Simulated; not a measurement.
# FeSnRu2, a composed functional: a self-consistent calculation at fixed positions

Program: an electronic-structure code (development build), plane waves with its own PAW datasets. The cell matches entry 1523355 of the Crystallography Open Database, at 0.991 times its volume per atom.

## Input

Lengths are in Å, energies in eV and positions fractional. Keys for the starting density, mixing and convergence are left out.

```yaml
crystal:
  lattice:
    - [0.0, 3.091698, 3.091698]
    - [3.091698, 0.0, 3.091698]
    - [3.091698, 3.091698, 0.0]
  atoms:
    - { symbol: Fe, position: [0.0, 0.0, 0.0] }
    - { symbol: Sn, position: [0.5, 0.5, 0.5] }
    - { symbol: Ru, position: [0.25, 0.25, 0.25] }
    - { symbol: Ru, position: [0.75, 0.75, 0.75] }
kpoints:
  mp_grid: { grid: [3, 3, 3], shift: [0, 0, 0] }
magnetization:
  spin_polarized: false
scf:
  occupations: { method: methfessel_paxton, width: 0.0184 }
hamiltonian:
  pseudopotentials: { kind: paw }
  xc:
    exchange: pbe
    correlation: pbe
    exx: { coeff: 0.326, omega: 0.326 }
basis:
  ecutwfc: 420
```

## Result

The hybrid ran on the mesh above. Its free energy and density were then corrected to a 5×5×5 mesh, by adding the change that a PBE run showed between the two meshes.

- Free energy: -22268.6188 eV per cell, -5567.1547 eV per atom (its zero depends on the PAW datasets)
- Valence electrons: 62
- k-points at the start of the run: 4
- Spin: not polarised

Electrons near each atom are the smooth valence density's integral over a sphere (radii in Å: Fe 1.40, Sn 1.40, Ru 1.40). The spheres may overlap, only waves up to 11 Å⁻¹ are summed, and the values aren't ionic charges.

| Atom | Electrons |
|---|---|
| Fe 1 | 15.66 |
| Sn 2 | 12.65 |
| Ru 3 | 15.24 |
| Ru 4 | 15.24 |

Long-wave Fourier components of the smooth valence density, as its integral over the cell times exp(-iG·r), in electrons:

| h k l | d, Å | Re | Im |
|---|---|---|---|
| 0 0 1 | 3.570 | 3.14 | 0.00 |
| 0 1 0 | 3.570 | 3.14 | 0.00 |
| 1 0 0 | 3.570 | 3.14 | 0.00 |
| 1 1 1 | 3.570 | 3.14 | 0.00 |
| 0 1 1 | 3.092 | 0.12 | 0.00 |
| 1 0 1 | 3.092 | 0.12 | 0.00 |
| 1 1 0 | 3.092 | 0.12 | 0.00 |
| 1 2 1 | 2.186 | 28.1 | 0.00 |
| 2 1 1 | 2.186 | 28.1 | 0.00 |
| 0 1 -1 | 2.186 | 28.1 | 0.00 |
| 1 0 -1 | 2.186 | 28.1 | 0.00 |
| 1 1 2 | 2.186 | 28.1 | 0.00 |
| 1 -1 0 | 2.186 | 28.1 | 0.00 |
| 0 1 2 | 1.864 | 3.04 | 0.00 |

This state isn't known to be the ground state.
